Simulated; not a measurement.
# Se4Li2Nb2, PBE with spin-orbit coupling: a self-consistent calculation at fixed positions

Program: an electronic-structure code (development build), plane waves with its own PAW datasets. The cell is a known structure type with other elements put in, then strained and with its atoms displaced. It was generated, and needn't be a real material.

## Input

Lengths are in Å, energies in eV and positions fractional. Keys for the starting density, mixing and convergence are left out.

```yaml
crystal:
  lattice:
    - [1.757183, 3.019614, -0.018803]
    - [-1.807208, 3.048496, 0.028454]
    - [-0.183014, 0.021579, 14.049071]
  atoms:
    - { symbol: Se, position: [0.321965, 0.341995, 0.130454] }
    - { symbol: Se, position: [0.665317, 0.65212, 0.620238] }
    - { symbol: Se, position: [0.38816, 0.314689, 0.367773] }
    - { symbol: Se, position: [0.650666, 0.660494, 0.865885] }
    - { symbol: Li, position: [0.981334, 0.966791, 0.994061] }
    - { symbol: Li, position: [0.983348, 0.994958, 0.492737] }
    - { symbol: Nb, position: [0.971444, 0.04286, 0.252633], spin: 1, spin_axis: [-0.01303, 0.00154, 0.99991] }
    - { symbol: Nb, position: [0.975954, 0.03382, 0.758365], spin: 1, spin_axis: [-0.01303, 0.00154, 0.99991] }
kpoints:
  mp_grid: { grid: [6, 6, 2], shift: [0.0, 0.0, 0.5] }
magnetization:
  noncollinear: true
  spin_orbit: true
scf:
  occupations: { method: fermi_dirac }
hamiltonian:
  pseudopotentials: { kind: paw_fr }
  xc: pbe
basis:
  ecutwfc: 420
```

## Result

- Free energy: -31400.7114 eV per cell, -3925.0889 eV per atom (its zero depends on the PAW datasets)
- Energy extrapolated to zero smearing: -31400.7055 eV per cell
- Valence electrons: 96
- k-points at the start of the run: 72
- Spin: spinor wavefunctions, with every site's spin moment under 0.01 μB

Electrons near each atom are the smooth valence density's integral over a sphere (radii in Å: Se 1.40, Li 1.40, Nb 1.40). The spheres may overlap, only waves up to 11 Å⁻¹ are summed, and the values aren't ionic charges.

| Atom | Electrons |
|---|---|
| Se 1 | 15.19 |
| Se 2 | 15.06 |
| Se 3 | 15.29 |
| Se 4 | 15.35 |
| Li 5 | 2.60 |
| Li 6 | 2.69 |
| Nb 7 | 11.36 |
| Nb 8 | 11.29 |

Long-wave Fourier components of the smooth valence density, as its integral over the cell times exp(-iG·r), in electrons:

| h k l | d, Å | Re | Im |
|---|---|---|---|
| 0 0 1 | 14.045 | -0.41 | -0.63 |
| 0 0 2 | 7.023 | -20.6 | 1.86 |
| 0 0 3 | 4.682 | -3.14 | 1.53 |
| 0 0 4 | 3.511 | -27.7 | -6.21 |
| 0 1 0 | 3.095 | -5.58 | -3.93 |
| 1 0 0 | 3.051 | -8.05 | 4.08 |
| 0 1 1 | 3.038 | -27.9 | -0.59 |
| 1 1 0 | 3.034 | -0.29 | -0.43 |
| 0 1 -1 | 3.007 | 27.2 | 1.58 |
| 1 0 -1 | 2.994 | 27.5 | -3.92 |
| 1 0 1 | 2.968 | -22.6 | -1.70 |
| 1 1 1 | 2.967 | 27.4 | 0.45 |
| 1 1 -1 | 2.964 | -29.4 | -0.16 |
| 0 1 2 | 2.857 | -7.04 | 7.75 |

This state isn't known to be the ground state.
